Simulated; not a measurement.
# Dy2P2O8, PBEsol: a self-consistent calculation at fixed positions

Program: an electronic-structure code (development build), plane waves with its own PAW datasets. The cell is disordered. It was generated, and needn't be a real material.

## Input

Lengths are in Å, energies in eV and positions fractional. Keys for the starting density, mixing and convergence are left out.

```yaml
crystal:
  lattice:
    - [6.080223, -0.363898, -0.344806]
    - [0.357477, 4.595123, 1.013309]
    - [-1.263753, -0.571579, 5.772923]
  atoms:
    - { symbol: Dy, position: [0.603017, 0.555829, 0.541105] }
    - { symbol: Dy, position: [0.817094, 0.861414, 0.067151] }
    - { symbol: P, position: [0.968705, 0.983766, 0.56756] }
    - { symbol: P, position: [0.252674, 0.149727, 0.251848] }
    - { symbol: O, position: [0.151784, 0.480916, 0.426224] }
    - { symbol: O, position: [0.608995, 0.086014, 0.345504] }
    - { symbol: O, position: [0.059244, 0.385093, 0.691734] }
    - { symbol: O, position: [0.873647, 0.33241, 0.299883] }
    - { symbol: O, position: [0.225244, 0.50072, 0.986845] }
    - { symbol: O, position: [0.259806, 0.711925, 0.718197] }
    - { symbol: O, position: [0.932448, 0.37756, 0.935246] }
    - { symbol: O, position: [0.256613, 0.113045, 0.893145] }
kpoints:
  mp_grid: { grid: [3, 4, 3], shift: [0.5, 0.0, 0.0] }
magnetization:
  spin_polarized: false
scf:
  occupations: { method: gaussian, width: 0.0114 }
  lower_state_search: "off"
hamiltonian:
  pseudopotentials: { kind: paw }
  xc: pbesol
basis:
  ecutwfc: 420
```

## Result

- Free energy: -26931.0482 eV per cell, -2244.2540 eV per atom (its zero depends on the PAW datasets)
- Energy extrapolated to zero smearing: -26931.0413 eV per cell
- Valence electrons: 98
- k-points at the start of the run: 19
- Spin: not polarised

Electrons near each atom are the smooth valence density's integral over a sphere (radii in Å: Dy 1.40, P 1.39, O 0.95). The spheres may overlap, only waves up to 11 Å⁻¹ are summed, and the values aren't ionic charges.

| Atom | Electrons |
|---|---|
| Dy 1 | 17.77 |
| Dy 2 | 17.76 |
| P 3 | 4.30 |
| P 4 | 4.23 |
| O 5 | 5.40 |
| O 6 | 5.49 |
| O 7 | 5.38 |
| O 8 | 5.44 |
| O 9 | 5.35 |
| O 10 | 5.36 |
| O 11 | 5.43 |
| O 12 | 5.35 |

Long-wave Fourier components of the smooth valence density, as its integral over the cell times exp(-iG·r), in electrons:

| h k l | d, Å | Re | Im |
|---|---|---|---|
| 1 0 0 | 5.886 | 10.2 | 9.79 |
| 0 0 1 | 5.700 | -2.24 | -0.51 |
| 1 0 -1 | 4.770 | 3.00 | -1.33 |
| 0 1 0 | 4.694 | -13.1 | 2.24 |
| 0 1 1 | 3.823 | 14.9 | -8.00 |
| 1 1 0 | 3.729 | -7.08 | -0.29 |
| 1 0 1 | 3.643 | 29.6 | -1.48 |
| 1 -1 0 | 3.613 | 10.4 | 12.7 |
| 1 -1 -1 | 3.452 | 1.60 | 4.11 |
| 0 1 -1 | 3.451 | 21.1 | 12.9 |
| 1 1 -1 | 3.248 | -26.1 | 9.79 |
| 1 1 1 | 3.007 | -2.66 | 20.0 |
| 2 0 -1 | 2.950 | -22.3 | 24.1 |
| 2 0 0 | 2.943 | -12.4 | -5.62 |

This state isn't known to be the ground state.
